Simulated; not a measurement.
# Sb4La4Te4, PBE: a self-consistent calculation at fixed positions

Program: an electronic-structure code (development build), plane waves with its own PAW datasets. The cell is a known structure type with other elements put in, at an estimated volume. It was generated, and needn't be a real material.

## Input

Lengths are in Å, energies in eV and positions fractional. Keys for the starting density, mixing and convergence are left out.

```yaml
crystal:
  lattice:
    - [19.372723, 0.0, 0.0]
    - [0.0, 4.427958, 0.0]
    - [0.0, 0.0, 4.442202]
  atoms:
    - { symbol: Sb, position: [0.50068, 0.75, 0.2341] }
    - { symbol: Sb, position: [0.99932, 0.25, 0.7341] }
    - { symbol: Sb, position: [0.00068, 0.75, 0.2659] }
    - { symbol: Sb, position: [0.49932, 0.25, 0.7659] }
    - { symbol: La, position: [0.36143, 0.25, 0.2639] }
    - { symbol: La, position: [0.13857, 0.75, 0.7639] }
    - { symbol: La, position: [0.86143, 0.25, 0.2361] }
    - { symbol: La, position: [0.63857, 0.75, 0.7361] }
    - { symbol: Te, position: [0.18658, 0.25, 0.2639] }
    - { symbol: Te, position: [0.31342, 0.75, 0.7639] }
    - { symbol: Te, position: [0.68658, 0.25, 0.2361] }
    - { symbol: Te, position: [0.81342, 0.75, 0.7361] }
kpoints:
  mp_grid: { grid: [1, 4, 4], shift: [0.0, 0.5, 0.0] }
magnetization:
  spin_polarized: false
scf:
  occupations: { method: fermi_dirac }
  lower_state_search: "off"
hamiltonian:
  pseudopotentials: { kind: paw }
  xc: pbe
basis:
  ecutwfc: 420
```

## Result

- Free energy: -78873.4856 eV per cell, -6572.7905 eV per atom (its zero depends on the PAW datasets)
- Energy extrapolated to zero smearing: -78873.4441 eV per cell
- Valence electrons: 168
- k-points at the start of the run: 6
- Spin: not polarised

Electrons near each atom are the smooth valence density's integral over a sphere (radii in Å: Sb 1.40, La 1.40, Te 1.40). The spheres may overlap, only waves up to 11 Å⁻¹ are summed, and the values aren't ionic charges.

| Atom | Electrons |
|---|---|
| Sb 1 | 13.07 |
| Sb 2 | 13.07 |
| Sb 3 | 13.07 |
| Sb 4 | 13.07 |
| La 5 | 8.15 |
| La 6 | 8.15 |
| La 7 | 8.15 |
| La 8 | 8.15 |
| Te 9 | 14.20 |
| Te 10 | 14.20 |
| Te 11 | 14.20 |
| Te 12 | 14.20 |

Long-wave Fourier components of the smooth valence density, as its integral over the cell times exp(-iG·r), in electrons:

| h k l | d, Å | Re | Im |
|---|---|---|---|
| 2 0 0 | 9.686 | 7.54 | 0.00 |
| 4 0 0 | 4.843 | 19.6 | 0.00 |
| 1 0 1 | 4.330 | -4.73 | 0.00 |
| 1 0 -1 | 4.330 | -4.73 | 0.00 |
| 2 0 1 | 4.038 | -10.4 | 0.00 |
| 2 0 -1 | 4.038 | 10.4 | 0.00 |
| 2 1 0 | 4.027 | -9.73 | 0.00 |
| 2 -1 0 | 4.027 | 9.73 | 0.00 |
| 3 0 1 | 3.660 | -2.11 | 0.00 |
| 3 0 -1 | 3.660 | -2.11 | 0.00 |
| 4 0 1 | 3.274 | 33.7 | 0.00 |
| 4 0 -1 | 3.274 | -33.7 | 0.00 |
| 4 1 0 | 3.268 | 35.1 | 0.00 |
| 4 -1 0 | 3.268 | -35.1 | 0.00 |

This state isn't known to be the ground state.
